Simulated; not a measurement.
# CdCrLi2S4, r2SCAN: a self-consistent calculation at fixed positions

Program: an electronic-structure code (development build), plane waves with its own PAW datasets. The cell is a known structure type with other elements put in, at an estimated volume. It was generated, and needn't be a real material.

## Input

Lengths are in Å, energies in eV and positions fractional. Keys for the starting density, mixing and convergence are left out.

```yaml
crystal:
  lattice:
    - [4.33788945, 4.40285078, 0.0]
    - [4.33788945, -4.40285078, 0.0]
    - [4.34452597, 0.0, -4.37038865]
  atoms:
    - { symbol: Cd, position: [0.0054, 0.9946, 0.5] }
    - { symbol: Cr, position: [0.25505, 0.74495, 0.0] }
    - { symbol: Li, position: [0.7966, 0.2034, 0.0] }
    - { symbol: Li, position: [0.5373, 0.4627, 0.5] }
    - { symbol: S, position: [0.6156, 0.8502, 0.9741] }
    - { symbol: S, position: [0.1498, 0.3844, 0.0259] }
    - { symbol: S, position: [0.3335, 0.0803, 0.5618] }
    - { symbol: S, position: [0.9197, 0.6665, 0.4382] }
kpoints:
  mp_grid: { grid: [4, 4, 4], shift: [0.0, 0.0, 0.5] }
magnetization:
  spin_polarized: true
scf:
  occupations: { method: fermi_dirac }
hamiltonian:
  pseudopotentials: { kind: paw }
  xc: r2scan
basis:
  ecutwfc: 500
```

## Result

- Free energy: -15691.2800 eV per cell, -1961.4100 eV per atom (its zero depends on the PAW datasets)
- Energy extrapolated to zero smearing: -15691.2778 eV per cell
- Valence electrons: 64
- k-points at the start of the run: 20
- Spin: collinear
- Total spin moment of the cell: about 2.0 μB

Electrons near each atom are the smooth valence density's integral over a sphere (radii in Å: Cd 1.40, Cr 1.40, Li 1.40, S 1.32). The spheres may overlap, only waves up to 11 Å⁻¹ are summed, and the values aren't ionic charges. The spin moments are the program's own, from other spheres that don't overlap.

| Atom | Electrons | Spin moment, μB |
|---|---|---|
| Cd 1 | 19.13 | 0.00 |
| Cr 2 | 13.62 | 1.95 |
| Li 3 | 2.44 | 0.00 |
| Li 4 | 2.65 | 0.01 |
| S 5 | 5.47 | -0.05 |
| S 6 | 5.47 | -0.05 |
| S 7 | 5.47 | -0.05 |
| S 8 | 5.47 | -0.05 |

Long-wave Fourier components of the smooth valence density, as its integral over the cell times exp(-iG·r), in electrons:

| h k l | d, Å | Re | Im |
|---|---|---|---|
| 0 1 1 | 5.049 | -15.5 | 11.9 |
| 1 0 1 | 5.049 | -15.5 | -11.9 |
| 0 1 0 | 5.044 | 16.0 | 12.0 |
| 1 0 0 | 5.044 | 16.0 | -12.0 |
| 1 -1 0 | 4.403 | 5.77 | -0.22 |
| 0 0 1 | 4.370 | -4.58 | 0.00 |
| 1 1 1 | 4.338 | -4.60 | 0.00 |
| 1 -1 1 | 3.102 | -25.7 | 14.1 |
| 1 -1 -1 | 3.102 | -25.7 | 14.1 |
| 0 2 1 | 3.090 | -26.8 | 7.34 |
| 2 0 1 | 3.090 | -26.8 | -7.34 |
| 1 1 2 | 3.081 | 16.6 | 0.00 |
| 1 1 0 | 3.076 | 16.5 | 0.00 |
| 1 -2 -1 | 2.650 | -11.1 | 6.23 |

This state isn't known to be the ground state.
